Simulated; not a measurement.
# HgMnCu2S4, a composed functional: a self-consistent calculation at fixed positions

Program: an electronic-structure code (development build), plane waves with its own PAW datasets. The cell is a known structure type with other elements put in, at an estimated volume. It was generated, and needn't be a real material.

## Input

Lengths are in Å, energies in eV and positions fractional. Keys for the starting density, mixing and convergence are left out.

```yaml
crystal:
  lattice:
    - [0.0, 5.47776678, 0.0]
    - [5.47776678, 0.0, 0.0]
    - [2.73888289, 2.73888289, -5.33070571]
  atoms:
    - { symbol: Hg, position: [0.0, 0.0, 0.0] }
    - { symbol: Mn, position: [0.5, 0.5, 0.0] }
    - { symbol: Cu, position: [0.25, 0.75, 0.5] }
    - { symbol: Cu, position: [0.75, 0.25, 0.5] }
    - { symbol: S, position: [0.60342, 0.60342, 0.27356] }
    - { symbol: S, position: [0.39658, 0.87698, 0.72644] }
    - { symbol: S, position: [0.12302, 0.12302, 0.27356] }
    - { symbol: S, position: [0.87698, 0.39658, 0.72644] }
kpoints:
  mp_grid: { grid: [4, 4, 4], shift: [0.0, 0.0, 0.0] }
magnetization:
  spin_polarized: false
scf:
  occupations: { method: fermi_dirac }
  lower_state_search: "off"
hamiltonian:
  pseudopotentials: { kind: paw }
  xc: { exchange: r2scan, correlation: pbesol }
basis:
  ecutwfc: 500
```

## Result

- Free energy: -34657.7520 eV per cell, -4332.2190 eV per atom (its zero depends on the PAW datasets)
- Energy extrapolated to zero smearing: -34657.6760 eV per cell
- Valence electrons: 97
- k-points at the start of the run: 13
- Spin: not polarised

Electrons near each atom are the smooth valence density's integral over a sphere (radii in Å: Hg 1.40, Mn 1.40, Cu 1.40, S 1.32). The spheres may overlap, only waves up to 11 Å⁻¹ are summed, and the values aren't ionic charges.

| Atom | Electrons |
|---|---|
| Hg 1 | 18.70 |
| Mn 2 | 14.33 |
| Cu 3 | 18.80 |
| Cu 4 | 18.80 |
| S 5 | 5.46 |
| S 6 | 5.46 |
| S 7 | 5.46 |
| S 8 | 5.46 |

Long-wave Fourier components of the smooth valence density, as its integral over the cell times exp(-iG·r), in electrons:

| h k l | d, Å | Re | Im |
|---|---|---|---|
| 0 0 1 | 5.331 | -7.26 | 0.00 |
| 0 1 0 | 4.872 | 2.97 | 0.00 |
| 1 0 0 | 4.872 | 2.97 | 0.00 |
| 0 1 1 | 4.872 | 2.97 | 0.00 |
| 1 0 1 | 4.872 | 2.97 | 0.00 |
| 1 1 1 | 3.873 | -5.41 | 0.00 |
| 1 -1 0 | 3.873 | -5.41 | 0.00 |
| 1 1 0 | 3.134 | 53.1 | -11.1 |
| 1 1 2 | 3.134 | 53.1 | 11.1 |
| 1 -1 1 | 3.134 | 53.1 | -11.1 |
| 1 -1 -1 | 3.134 | 53.1 | 11.1 |
| 0 1 2 | 2.981 | 2.72 | 0.00 |
| 0 1 -1 | 2.981 | 2.72 | 0.00 |
| 1 0 2 | 2.981 | 2.72 | 0.00 |

This state isn't known to be the ground state.
